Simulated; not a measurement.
# Rh4Sn4, r2SCAN +U: a self-consistent calculation at fixed positions

Program: an electronic-structure code (development build), plane waves with its own PAW datasets. The cell is strained, with displaced atoms. It was generated, and needn't be a real material.

## Input

Lengths are in Å, energies in eV and positions fractional. Keys for the starting density, mixing and convergence are left out.

```yaml
crystal:
  lattice:
    - [5.30853, 0.071835, -0.096056]
    - [0.071835, 5.025194, 0.051603]
    - [-0.096056, 0.051603, 5.082982]
  atoms:
    - { symbol: Rh, position: [0.10914, 0.117357, 0.120993] }
    - { symbol: Rh, position: [0.408181, 0.913707, 0.567657] }
    - { symbol: Rh, position: [0.580048, 0.390312, 0.926967] }
    - { symbol: Rh, position: [0.915537, 0.595943, 0.384994] }
    - { symbol: Sn, position: [0.335094, 0.410224, 0.394772] }
    - { symbol: Sn, position: [0.106575, 0.608585, 0.915431] }
    - { symbol: Sn, position: [0.936753, 0.090384, 0.567343] }
    - { symbol: Sn, position: [0.59986, 0.855207, 0.074475] }
kpoints:
  mp_grid: { grid: [4, 4, 4], shift: [0.0, 0.5, 0.0] }
magnetization:
  spin_polarized: false
scf:
  occupations: { method: fermi_dirac }
  lower_state_search: "off"
hamiltonian:
  pseudopotentials: { kind: paw }
  xc: r2scan
  hubbard:
    projectors: all-electron-ortho-atomic
    sites: [{ species: Rh, l: d, u_eff: 2.14 }]
basis:
  ecutwfc: 500
```

## Result

- Free energy: -49811.6253 eV per cell, -6226.4532 eV per atom (its zero depends on the PAW datasets)
- Energy extrapolated to zero smearing: -49811.5887 eV per cell
- Valence electrons: 124
- k-points at the start of the run: 32
- Spin: not polarised

Electrons near each atom are the smooth valence density's integral over a sphere (radii in Å: Rh 1.40, Sn 1.40). The spheres may overlap, only waves up to 11 Å⁻¹ are summed, and the values aren't ionic charges.

| Atom | Electrons |
|---|---|
| Rh 1 | 16.66 |
| Rh 2 | 16.46 |
| Rh 3 | 16.41 |
| Rh 4 | 16.66 |
| Sn 5 | 12.72 |
| Sn 6 | 12.45 |
| Sn 7 | 12.47 |
| Sn 8 | 12.48 |

Eigenvalues of the Hubbard occupation matrices (for one spin):

- Rh 1 4d: 0.85 0.85 0.86 0.88 0.90
- Rh 2 4d: 0.83 0.85 0.87 0.88 0.90
- Rh 3 4d: 0.82 0.85 0.87 0.88 0.90
- Rh 4 4d: 0.84 0.86 0.87 0.87 0.90

Long-wave Fourier components of the smooth valence density, as the integral over the cell of the density times exp(-iG·r), in electrons:

| h k l | d, Å | Re | Im |
|---|---|---|---|
| 1 0 0 | 5.304 | 3.25 | -8.58 |
| 0 0 1 | 5.080 | 0.02 | -8.82 |
| 0 1 0 | 5.023 | -1.82 | 0.62 |
| 1 0 -1 | 3.739 | -3.86 | 13.4 |
| 1 1 0 | 3.700 | -5.94 | -5.92 |
| 0 1 1 | 3.610 | -6.99 | -1.51 |
| 1 0 1 | 3.602 | -8.05 | -5.04 |
| 1 -1 0 | 3.596 | 3.32 | -1.26 |
| 0 1 -1 | 3.534 | -5.04 | -6.22 |
| 1 1 -1 | 3.006 | 10.7 | -12.9 |
| 1 -1 -1 | 2.993 | 5.80 | 10.8 |
| 1 1 1 | 2.976 | 4.22 | 16.7 |
| 1 -1 1 | 2.881 | 8.99 | -15.7 |
| 2 0 0 | 2.652 | 21.2 | -2.81 |

This state isn't known to be the ground state.
